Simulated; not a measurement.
# Cu2Si2Sm, PBE: a self-consistent calculation at fixed positions

Program: an electronic-structure code (development build), plane waves with its own PAW datasets. The cell is a known structure type with other elements put in, then strained and with its atoms displaced. It was generated, and needn't be a real material.

## Input

Lengths are in Å, energies in eV and positions fractional. Keys for the starting density, mixing and convergence are left out.

```yaml
crystal:
  lattice:
    - [0.076416, 3.971034, 0.020024]
    - [3.932341, 0.076416, 0.018683]
    - [1.982287, 2.000048, -4.76552]
  atoms:
    - { symbol: Cu, position: [0.731025, 0.22099, 0.499068] }
    - { symbol: Cu, position: [0.246863, 0.7357, 0.496748] }
    - { symbol: Si, position: [0.382756, 0.380606, 0.246472] }
    - { symbol: Si, position: [0.60548, 0.617978, 0.758445] }
    - { symbol: Sm, position: [0.017543, 0.008761, 0.019352] }
kpoints:
  mp_grid: { grid: [5, 5, 4], shift: [0.5, 0.5, 0.0] }
magnetization:
  spin_polarized: false
scf:
  occupations: { method: fermi_dirac, width: 0.0676 }
  lower_state_search: "off"
hamiltonian:
  pseudopotentials: { kind: paw }
  xc: pbe
basis:
  ecutwfc: 420
```

## Result

- Free energy: -22764.2408 eV per cell, -4552.8482 eV per atom (its zero depends on the PAW datasets)
- Energy extrapolated to zero smearing: -22764.0369 eV per cell
- Valence electrons: 62
- k-points at the start of the run: 51
- Spin: not polarised

Electrons near each atom are the smooth valence density's integral over a sphere (radii in Å: Cu 1.40, Si 1.40, Sm 1.40). The spheres may overlap, only waves up to 11 Å⁻¹ are summed, and the values aren't ionic charges.

| Atom | Electrons |
|---|---|
| Cu 1 | 19.06 |
| Cu 2 | 19.06 |
| Si 3 | 3.86 |
| Si 4 | 3.76 |
| Sm 5 | 13.84 |

Long-wave Fourier components of the smooth valence density, as the integral over the cell of the density times exp(-iG·r), in electrons:

| h k l | d, Å | Re | Im |
|---|---|---|---|
| 0 0 1 | 4.785 | -21.5 | -1.94 |
| 1 0 0 | 3.679 | 6.01 | -1.37 |
| 1 0 1 | 3.653 | 9.01 | -2.33 |
| 0 1 0 | 3.647 | 9.15 | -0.39 |
| 0 1 1 | 3.624 | 6.43 | -1.97 |
| 1 1 1 | 2.848 | -18.0 | -8.44 |
| 1 -1 0 | 2.740 | -18.4 | 1.50 |
| 1 0 -1 | 2.498 | 9.21 | 0.20 |
| 0 1 -1 | 2.488 | 6.27 | 0.30 |
| 1 0 2 | 2.474 | 6.34 | -2.49 |
| 0 1 2 | 2.466 | 8.11 | -1.92 |
| 1 1 0 | 2.462 | 32.5 | 4.24 |
| 1 1 2 | 2.433 | 31.4 | 3.30 |
| 0 0 2 | 2.392 | 31.2 | -0.89 |

This state isn't known to be the ground state. Spin polarisation was switched off, and a magnetic state may lie much lower.
